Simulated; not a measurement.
# Pd4Dy4Rh4, r2SCAN: a self-consistent calculation at fixed positions

Program: an electronic-structure code (development build), plane waves with its own PAW datasets. The cell is a known structure type with other elements put in, at an estimated volume. It was generated, and needn't be a real material.

## Input

Lengths are in Å, energies in eV and positions fractional. Keys for the starting density, mixing and convergence are left out.

```yaml
crystal:
  lattice:
    - [6.729191, 0.0, 0.0]
    - [0.0, 4.31597, 0.0]
    - [0.0, 0.0, 7.426741]
  atoms:
    - { symbol: Pd, position: [0.199, 0.25, 0.09] }
    - { symbol: Pd, position: [0.301, 0.75, 0.59] }
    - { symbol: Pd, position: [0.699, 0.25, 0.41] }
    - { symbol: Pd, position: [0.801, 0.75, 0.91] }
    - { symbol: Dy, position: [0.0, 0.25, 0.7] }
    - { symbol: Dy, position: [0.5, 0.75, 0.2] }
    - { symbol: Dy, position: [0.5, 0.25, 0.8] }
    - { symbol: Dy, position: [0.0, 0.75, 0.3] }
    - { symbol: Rh, position: [0.301, 0.25, 0.41] }
    - { symbol: Rh, position: [0.199, 0.75, 0.91] }
    - { symbol: Rh, position: [0.801, 0.25, 0.09] }
    - { symbol: Rh, position: [0.699, 0.75, 0.59] }
kpoints:
  mp_grid: { grid: [3, 4, 3], shift: [0.5, 0.5, 0.0] }
magnetization:
  spin_polarized: false
scf:
  occupations: { method: fermi_dirac }
  lower_state_search: standard
hamiltonian:
  pseudopotentials: { kind: paw }
  xc: r2scan
basis:
  ecutwfc: 500
```

## Result

- Free energy: -96064.1155 eV per cell, -8005.3430 eV per atom (its zero depends on the PAW datasets)
- Energy extrapolated to zero smearing: -96063.5072 eV per cell
- Valence electrons: 220
- k-points at the start of the run: 8
- Spin: not polarised

Electrons near each atom are the smooth valence density's integral over a sphere (radii in Å: Pd 1.40, Dy 1.40, Rh 1.40). The spheres may overlap, only waves up to 11 Å⁻¹ are summed, and the values aren't ionic charges.

| Atom | Electrons |
|---|---|
| Pd 1 | 17.61 |
| Pd 2 | 17.61 |
| Pd 3 | 17.61 |
| Pd 4 | 17.61 |
| Dy 5 | 17.91 |
| Dy 6 | 17.91 |
| Dy 7 | 17.91 |
| Dy 8 | 17.91 |
| Rh 9 | 16.47 |
| Rh 10 | 16.47 |
| Rh 11 | 16.47 |
| Rh 12 | 16.47 |

Long-wave Fourier components of the smooth valence density, as its integral over the cell times exp(-iG·r), in electrons:

| h k l | d, Å | Re | Im |
|---|---|---|---|
| 1 0 1 | 4.987 | 11.1 | 0.00 |
| 1 0 -1 | 4.987 | 11.1 | 0.00 |
| 0 1 1 | 3.732 | -0.92 | 0.00 |
| 0 1 -1 | 3.732 | 0.92 | 0.00 |
| 0 0 2 | 3.713 | -2.41 | 0.00 |
| 2 0 0 | 3.365 | -23.9 | 0.00 |
| 1 1 1 | 3.263 | -2.96 | 0.00 |
| 1 1 -1 | 3.263 | -2.96 | 0.00 |
| 1 -1 1 | 3.263 | 2.96 | 0.00 |
| 1 -1 -1 | 3.263 | 2.96 | 0.00 |
| 1 0 2 | 3.251 | -3.16 | 0.00 |
| 1 0 -2 | 3.251 | 3.16 | 0.00 |
| 2 0 1 | 3.065 | -1.18 | 0.00 |
| 2 0 -1 | 3.065 | 1.18 | 0.00 |

This state isn't known to be the ground state.
